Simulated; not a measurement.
# Mn2F6, PBE with spin-orbit coupling: a self-consistent calculation at fixed positions

Program: an electronic-structure code (development build), plane waves with its own PAW datasets. The cell is a known structure type with other elements put in, at an estimated volume. It was generated, and needn't be a real material.

## Input

Lengths are in Å, energies in eV and positions fractional. Keys for the starting density, mixing and convergence are left out.

```yaml
crystal:
  lattice:
    - [5.243874, 0.0, 0.0]
    - [-2.621937, 1.513773, 4.545093]
    - [-2.621937, -4.541329, 0.0]
  atoms:
    - { symbol: Mn, position: [0.0, 0.0, 0.0], spin: 4.5, spin_axis: [-0.5, -0.86603, 0.0] }
    - { symbol: Mn, position: [0.0, 0.5, 0.5], spin: 4.5, spin_axis: [-0.5, -0.86603, 0.0] }
    - { symbol: F, position: [0.9001, 0.75, 0.25] }
    - { symbol: F, position: [0.0999, 0.75, 0.8499] }
    - { symbol: F, position: [0.5, 0.75, 0.6501] }
    - { symbol: F, position: [0.0999, 0.25, 0.75] }
    - { symbol: F, position: [0.9001, 0.25, 0.1501] }
    - { symbol: F, position: [0.5, 0.25, 0.3499] }
kpoints:
  mp_grid: { grid: [5, 4, 4], shift: [0.0, 0.0, 0.0] }
magnetization:
  noncollinear: true
  spin_orbit: true
scf:
  occupations: { method: fermi_dirac }
hamiltonian:
  pseudopotentials: { kind: paw_fr }
  xc: pbe
basis:
  ecutwfc: 420
```

## Result

- Free energy: -12651.0549 eV per cell, -1581.3819 eV per atom (its zero depends on the PAW datasets)
- Energy extrapolated to zero smearing: -12651.0255 eV per cell
- Valence electrons: 72
- k-points at the start of the run: 42
- Spin: spinor wavefunctions
- Total spin moment of the cell: about (-4.0, -6.9, 0.0) μB

Electrons near each atom are the smooth valence density's integral over a sphere (radii in Å: Mn 1.40, F 0.96). The spheres may overlap, only waves up to 11 Å⁻¹ are summed, and the values aren't ionic charges. The spin moments are the program's own, under a smooth weight round each atom that overlaps its neighbours', so an atom can show some of a neighbour's spin and they needn't add up to the total.

| Atom | Electrons | Spin moment (x, y, z), μB |
|---|---|---|
| Mn 1 | 14.73 | -1.70, -3.10, 0.00 |
| Mn 2 | 14.73 | -1.83, -3.02, 0.00 |
| F 3 | 6.70 | -0.19, -0.32, 0.00 |
| F 4 | 6.70 | -0.19, -0.32, 0.00 |
| F 5 | 6.70 | -0.19, -0.33, 0.00 |
| F 6 | 6.70 | -0.19, -0.32, 0.00 |
| F 7 | 6.70 | -0.19, -0.32, 0.00 |
| F 8 | 6.70 | -0.19, -0.33, 0.00 |

Long-wave Fourier components of the smooth valence density, as its integral over the cell times exp(-iG·r), in electrons:

| h k l | d, Å | Re | Im |
|---|---|---|---|
| 1 0 0 | 3.780 | 30.0 | 0.00 |
| 1 -1 -1 | 3.780 | 30.0 | 0.00 |
| 0 1 -1 | 3.780 | 30.0 | 0.00 |
| 0 1 1 | 2.726 | 12.7 | 0.00 |
| 1 1 -1 | 2.726 | 12.7 | 0.00 |
| 1 -2 0 | 2.726 | 12.7 | 0.00 |
| 1 0 -2 | 2.622 | 5.53 | 0.00 |
| 1 -1 1 | 2.622 | 5.53 | 0.00 |
| 2 -1 -1 | 2.622 | 5.53 | 0.00 |
| 0 2 0 | 2.272 | -10.2 | 0.00 |
| 1 0 1 | 2.271 | 19.1 | 0.00 |
| 1 -1 -2 | 2.271 | -19.1 | 0.00 |
| 2 0 -1 | 2.271 | -19.1 | 0.00 |
| 2 -2 -1 | 2.271 | 19.1 | 0.00 |

This state isn't known to be the ground state.
